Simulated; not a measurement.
# Cs2Mn2P2F2, r2SCAN +U: a self-consistent calculation at fixed positions

Program: an electronic-structure code (development build), plane waves with its own PAW datasets. The cell is a known structure type with other elements put in, then strained and with its atoms displaced. It was generated, and needn't be a real material.

## Input

Lengths are in Å, energies in eV and positions fractional. Keys for the starting density, mixing and convergence are left out.

```yaml
crystal:
  lattice:
    - [4.53558, 0.023119, 0.016255]
    - [0.023119, 4.457098, -0.050485]
    - [0.036965, -0.114806, 10.151916]
  atoms:
    - { symbol: Cs, position: [0.260754, 0.197052, 0.344993] }
    - { symbol: Cs, position: [0.772487, 0.777274, 0.679095] }
    - { symbol: Mn, position: [0.221593, 0.724578, 0.978972] }
    - { symbol: Mn, position: [0.775978, 0.22969, 0.017413] }
    - { symbol: P, position: [0.739258, 0.795023, 0.177559] }
    - { symbol: P, position: [0.30287, 0.174461, 0.85679] }
    - { symbol: F, position: [0.238813, 0.786863, 0.490105] }
    - { symbol: F, position: [0.735362, 0.285638, 0.507571] }
kpoints:
  mp_grid: { grid: [4, 4, 2], shift: [0.0, 0.0, 0.5] }
magnetization:
  spin_polarized: true
scf:
  occupations: { method: gaussian, width: 0.2143 }
hamiltonian:
  pseudopotentials: { kind: paw }
  xc: r2scan
  hubbard:
    projectors: all-electron-ortho-atomic
    sites: [{ species: Mn, l: d, u_eff: 2.6 }]
basis:
  ecutwfc: 500
```

## Result

- Free energy: -22318.3412 eV per cell, -2789.7927 eV per atom (its zero depends on the PAW datasets)
- Energy extrapolated to zero smearing: -22318.3118 eV per cell
- Valence electrons: 72
- k-points at the start of the run: 16
- Spin: collinear
- Total spin moment of the cell: about 8.0 μB

Electrons near each atom are the smooth valence density's integral over a sphere (radii in Å: Cs 1.40, Mn 1.40, P 1.39, F 0.96). The spheres may overlap, only waves up to 11 Å⁻¹ are summed, and the values aren't ionic charges. The spin moments are the program's own, from other spheres that don't overlap.

| Atom | Electrons | Spin moment, μB |
|---|---|---|
| Cs 1 | 6.73 | -0.03 |
| Cs 2 | 6.70 | -0.01 |
| Mn 3 | 13.79 | 4.32 |
| Mn 4 | 13.75 | 4.43 |
| P 5 | 4.09 | -0.59 |
| P 6 | 4.34 | -0.30 |
| F 7 | 6.69 | -0.08 |
| F 8 | 6.67 | -0.08 |

Long-wave Fourier components of the smooth valence density, as its integral over the cell times exp(-iG·r), in electrons:

| h k l | d, Å | Re | Im |
|---|---|---|---|
| 0 0 1 | 10.150 | 11.3 | 0.29 |
| 0 0 2 | 5.075 | 29.2 | 2.36 |
| 1 0 0 | 4.535 | 3.16 | 0.08 |
| 0 1 0 | 4.456 | 4.64 | 0.22 |
| 1 0 1 | 4.152 | 1.84 | 0.57 |
| 1 0 -1 | 4.129 | 4.87 | -0.08 |
| 0 1 -1 | 4.115 | 5.49 | 0.82 |
| 0 1 1 | 4.046 | -6.10 | -0.73 |
| 1 0 2 | 3.394 | 20.2 | -2.67 |
| 0 1 -2 | 3.387 | -4.99 | -2.68 |
| 0 0 3 | 3.383 | 11.8 | 0.20 |
| 1 0 -2 | 3.369 | -13.1 | -0.59 |
| 0 1 2 | 3.311 | 1.38 | -1.32 |
| 1 1 0 | 3.195 | 21.6 | 1.76 |

This state isn't known to be the ground state.
